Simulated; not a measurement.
# Cl2Si, PBE: a self-consistent calculation at fixed positions

Program: an electronic-structure code (development build), plane waves with its own PAW datasets. The cell is a known structure type with other elements put in, then strained and with its atoms displaced. It was generated, and needn't be a real material.

## Input

Lengths are in Å, energies in eV and positions fractional. Keys for the starting density, mixing and convergence are left out.

```yaml
crystal:
  lattice:
    - [1.868479, 3.051724, 0.046641]
    - [-1.879638, 3.058167, 0.003309]
    - [0.074392, -1.989592, 5.689663]
  atoms:
    - { symbol: Cl, position: [0.136078, 0.284184, 0.764224] }
    - { symbol: Cl, position: [0.717599, 0.714776, 0.190277] }
    - { symbol: Si, position: [0.947663, 0.000694, 0.003403] }
kpoints:
  mp_grid: { grid: [6, 6, 3], shift: [0.5, 0.5, 0.5] }
magnetization:
  spin_polarized: false
scf:
  occupations: { method: fermi_dirac }
  lower_state_search: "off"
hamiltonian:
  pseudopotentials: { kind: paw }
  xc: pbe
basis:
  ecutwfc: 420
```

## Result

- Free energy: -2795.0746 eV per cell, -931.6915 eV per atom (its zero depends on the PAW datasets)
- Energy extrapolated to zero smearing: -2795.0734 eV per cell
- Valence electrons: 18
- k-points at the start of the run: 54
- Spin: not polarised

Electrons near each atom are the smooth valence density's integral over a sphere (radii in Å: Cl 1.28, Si 1.40). The spheres may overlap, only waves up to 11 Å⁻¹ are summed, and the values aren't ionic charges.

| Atom | Electrons |
|---|---|
| Cl 1 | 6.28 |
| Cl 2 | 6.39 |
| Si 3 | 3.36 |

Long-wave Fourier components of the smooth valence density, as its integral over the cell times exp(-iG·r), in electrons:

| h k l | d, Å | Re | Im |
|---|---|---|---|
| 0 0 1 | 5.705 | 5.28 | 0.37 |
| 1 0 0 | 3.151 | 2.78 | 1.20 |
| 0 1 0 | 3.139 | -0.48 | -0.02 |
| 0 1 -1 | 3.009 | -5.94 | 1.00 |
| 1 1 -1 | 2.999 | -0.84 | -0.27 |
| 1 0 -1 | 2.960 | -4.81 | -1.55 |
| 1 1 0 | 2.892 | -5.07 | -2.67 |
| 0 0 2 | 2.852 | -4.61 | -1.67 |
| 1 0 1 | 2.593 | 5.20 | 3.32 |
| 0 1 1 | 2.548 | 5.34 | 0.67 |
| 1 1 -2 | 2.467 | 4.77 | 0.94 |
| 0 1 -2 | 2.351 | -0.71 | 0.34 |
| 1 0 -2 | 2.300 | -2.47 | -0.37 |
| 1 1 1 | 2.298 | -0.37 | -0.40 |

This state isn't known to be the ground state.
